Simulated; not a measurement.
# RbLuO2, a composed functional: a self-consistent calculation at fixed positions

Program: an electronic-structure code (development build), plane waves with its own PAW datasets. The cell is disordered. It was generated, and needn't be a real material.

## Input

Lengths are in Å, energies in eV and positions fractional. Keys for the starting density, mixing and convergence are left out.

```yaml
crystal:
  lattice:
    - [3.982109, 0.745266, 0.090539]
    - [0.180498, 4.884968, 0.318277]
    - [0.333398, 0.412389, 3.374048]
  atoms:
    - { symbol: Rb, position: [0.474497, 0.916408, 0.368975] }
    - { symbol: Lu, position: [0.948388, 0.423512, 0.998256] }
    - { symbol: O, position: [0.563291, 0.259276, 0.748406] }
    - { symbol: O, position: [0.294405, 0.469349, 0.428648] }
kpoints:
  mp_grid: { grid: [5, 4, 5], shift: [0.0, 0.5, 0.0] }
magnetization:
  spin_polarized: false
scf:
  occupations: { method: fermi_dirac, width: 0.0216 }
  lower_state_search: "off"
hamiltonian:
  pseudopotentials: { kind: paw }
  xc: { exchange: r2scan, correlation: pbesol }
basis:
  ecutwfc: 500
```

## Result

- Free energy: -19178.3383 eV per cell, -4794.5846 eV per atom (its zero depends on the PAW datasets)
- Energy extrapolated to zero smearing: -19178.3381 eV per cell
- Valence electrons: 46
- k-points at the start of the run: 50
- Spin: not polarised

Electrons near each atom are the smooth valence density's integral over a sphere (radii in Å: Rb 1.40, Lu 1.40, O 0.95). The spheres may overlap, only waves up to 11 Å⁻¹ are summed, and the values aren't ionic charges.

| Atom | Electrons |
|---|---|
| Rb 1 | 7.71 |
| Lu 2 | 22.94 |
| O 3 | 5.69 |
| O 4 | 5.72 |

Long-wave Fourier components of the smooth valence density, as its integral over the cell times exp(-iG·r), in electrons:

| h k l | d, Å | Re | Im |
|---|---|---|---|
| 0 1 0 | 4.714 | -18.6 | -12.9 |
| 1 0 0 | 3.931 | 6.98 | 2.40 |
| 1 1 0 | 3.369 | -13.8 | -6.91 |
| 0 0 1 | 3.337 | 10.6 | -0.58 |
| 0 1 1 | 2.960 | -7.82 | -9.63 |
| 1 -1 0 | 2.760 | -19.3 | 3.72 |
| 1 0 1 | 2.684 | 14.6 | 8.53 |
| 1 1 1 | 2.658 | -12.8 | -10.1 |
| 0 1 -1 | 2.536 | -17.0 | -7.01 |
| 1 0 -1 | 2.424 | 20.7 | 9.11 |
| 0 2 0 | 2.357 | 9.58 | 16.2 |
| 1 2 0 | 2.228 | 6.41 | 6.00 |
| 1 1 -1 | 2.160 | -5.94 | -14.4 |
| 1 -1 -1 | 2.151 | -18.2 | -0.76 |

This state isn't known to be the ground state.
